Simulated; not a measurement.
# Rh2Ag2Te4, PBE: a self-consistent calculation at fixed positions

Program: an electronic-structure code (development build), plane waves with its own PAW datasets. The cell is a known structure type with other elements put in, at an estimated volume. It was generated, and needn't be a real material.

## Input

Lengths are in Å, energies in eV and positions fractional. Keys for the starting density, mixing and convergence are left out.

```yaml
crystal:
  lattice:
    - [4.980974, 0.0, 0.0]
    - [0.0, 4.295653, 0.0]
    - [0.005045, 0.0, 7.229411]
  atoms:
    - { symbol: Rh, position: [0.0, 0.0, 0.0] }
    - { symbol: Rh, position: [0.0, 0.0, 0.5] }
    - { symbol: Ag, position: [0.5, 0.5, 0.0] }
    - { symbol: Ag, position: [0.5, 0.5, 0.5] }
    - { symbol: Te, position: [0.6277, 0.0, 0.2509] }
    - { symbol: Te, position: [0.3723, 0.0, 0.7491] }
    - { symbol: Te, position: [0.1089, 0.5, 0.2582] }
    - { symbol: Te, position: [0.8911, 0.5, 0.7418] }
kpoints:
  mp_grid: { grid: [4, 4, 3], shift: [0.0, 0.5, 0.0] }
magnetization:
  spin_polarized: false
scf:
  occupations: { method: fermi_dirac }
  lower_state_search: "off"
hamiltonian:
  pseudopotentials: { kind: paw }
  xc: pbe
basis:
  ecutwfc: 420
```

## Result

- Free energy: -55904.4478 eV per cell, -6988.0560 eV per atom (its zero depends on the PAW datasets)
- Energy extrapolated to zero smearing: -55904.3755 eV per cell
- Valence electrons: 136
- k-points at the start of the run: 14
- Spin: not polarised

Electrons near each atom are the smooth valence density's integral over a sphere (radii in Å: Rh 1.40, Ag 1.40, Te 1.40). The spheres may overlap, only waves up to 11 Å⁻¹ are summed, and the values aren't ionic charges.

| Atom | Electrons |
|---|---|
| Rh 1 | 16.30 |
| Rh 2 | 16.38 |
| Ag 3 | 18.20 |
| Ag 4 | 18.27 |
| Te 5 | 14.25 |
| Te 6 | 14.25 |
| Te 7 | 14.18 |
| Te 8 | 14.18 |

Long-wave Fourier components of the smooth valence density, as its integral over the cell times exp(-iG·r), in electrons:

| h k l | d, Å | Re | Im |
|---|---|---|---|
| 0 0 1 | 7.229 | -1.63 | 0.00 |
| 1 0 0 | 4.981 | -1.74 | 0.00 |
| 0 1 0 | 4.296 | -3.69 | 0.00 |
| 1 0 1 | 4.103 | 1.20 | 0.00 |
| 1 0 -1 | 4.100 | -2.87 | 0.00 |
| 0 1 1 | 3.693 | 0.99 | 0.00 |
| 0 1 -1 | 3.693 | 0.99 | 0.00 |
| 0 0 2 | 3.615 | 9.90 | 0.00 |
| 1 1 0 | 3.253 | 20.1 | 0.00 |
| 1 -1 0 | 3.253 | 20.1 | 0.00 |
| 1 1 1 | 2.967 | 25.8 | 0.00 |
| 1 -1 1 | 2.967 | 25.8 | 0.00 |
| 1 1 -1 | 2.966 | -24.2 | 0.00 |
| 1 -1 -1 | 2.966 | -24.2 | 0.00 |

This state isn't known to be the ground state.
